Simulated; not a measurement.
# Co2B6V2, a composed functional: a self-consistent calculation at fixed positions

Program: an electronic-structure code (development build), plane waves with its own PAW datasets. The cell is a slab in vacuum. It was generated, and needn't be a real material.

## Input

Lengths are in Å, energies in eV and positions fractional. Keys for the starting density, mixing and convergence are left out.

```yaml
crystal:
  lattice:
    - [2.967406, 0.0, 0.0]
    - [-0.002892, 8.838458, 0.0]
    - [0.0, 0.0, 19.67030762]
  atoms:
    - { symbol: Co, position: [0.713056, 0.382953, 0.49727698] }
    - { symbol: Co, position: [0.212732, 0.619634, 0.43212339] }
    - { symbol: B, position: [0.793517, 0.248574, 0.56787661] }
    - { symbol: B, position: [0.281952, 0.656335, 0.51095263] }
    - { symbol: V, position: [0.791392, 0.834173, 0.44858338] }
    - { symbol: V, position: [0.332156, 0.131254, 0.48725412] }
    - { symbol: B, position: [0.746142, 0.612956, 0.50860861] }
    - { symbol: B, position: [0.300524, 0.272911, 0.56773035] }
    - { symbol: B, position: [0.760083, 0.012648, 0.54341021] }
    - { symbol: B, position: [0.260252, 0.903431, 0.53186376] }
kpoints:
  mp_grid: { grid: [6, 2, 1], shift: [0.0, 0.0, 0.0] }
magnetization:
  spin_polarized: false
scf:
  occupations: { method: fermi_dirac }
  lower_state_search: "off"
hamiltonian:
  pseudopotentials: { kind: paw }
  xc: { exchange: r2scan, correlation: pbe }
efield:
  axis: 3
  dipole_correction: true
basis:
  ecutwfc: 500
```

## Result

- Free energy: -17023.4772 eV per cell, -1702.3477 eV per atom (its zero depends on the PAW datasets)
- Energy extrapolated to zero smearing: -17023.3475 eV per cell
- Valence electrons: 78
- k-points at the start of the run: 8
- Spin: not polarised

Electrons near each atom are the smooth valence density's integral over a sphere (radii in Å: Co 1.39, B 1.15, V 1.40). The spheres may overlap, only waves up to 11 Å⁻¹ are summed, and the values aren't ionic charges.

| Atom | Electrons |
|---|---|
| Co 1 | 16.97 |
| Co 2 | 17.35 |
| B 3 | 3.76 |
| B 4 | 4.22 |
| V 5 | 12.22 |
| V 6 | 12.56 |
| B 7 | 3.64 |
| B 8 | 3.59 |
| B 9 | 3.08 |
| B 10 | 2.94 |

Long-wave Fourier components of the smooth valence density, as its integral over the cell times exp(-iG·r), in electrons:

| h k l | d, Å | Re | Im |
|---|---|---|---|
| 0 0 1 | 19.670 | -74.1 | -8.14 |
| 0 0 2 | 9.835 | 63.5 | 14.9 |
| 0 1 0 | 8.838 | -8.65 | 1.69 |
| 0 1 1 | 8.062 | 16.7 | 2.65 |
| 0 1 -1 | 8.062 | -0.69 | -3.91 |
| 0 1 2 | 6.574 | -21.7 | -8.06 |
| 0 1 -2 | 6.574 | 9.04 | 3.42 |
| 0 0 3 | 6.557 | -48.6 | -19.1 |
| 0 1 3 | 5.266 | 22.6 | 13.4 |
| 0 1 -3 | 5.266 | -14.6 | -0.19 |
| 0 0 4 | 4.918 | 32.7 | 20.5 |
| 0 2 0 | 4.419 | -5.38 | -3.24 |
| 0 2 1 | 4.312 | 0.83 | 2.61 |
| 0 2 -1 | 4.312 | 8.82 | 2.19 |

This state isn't known to be the ground state.
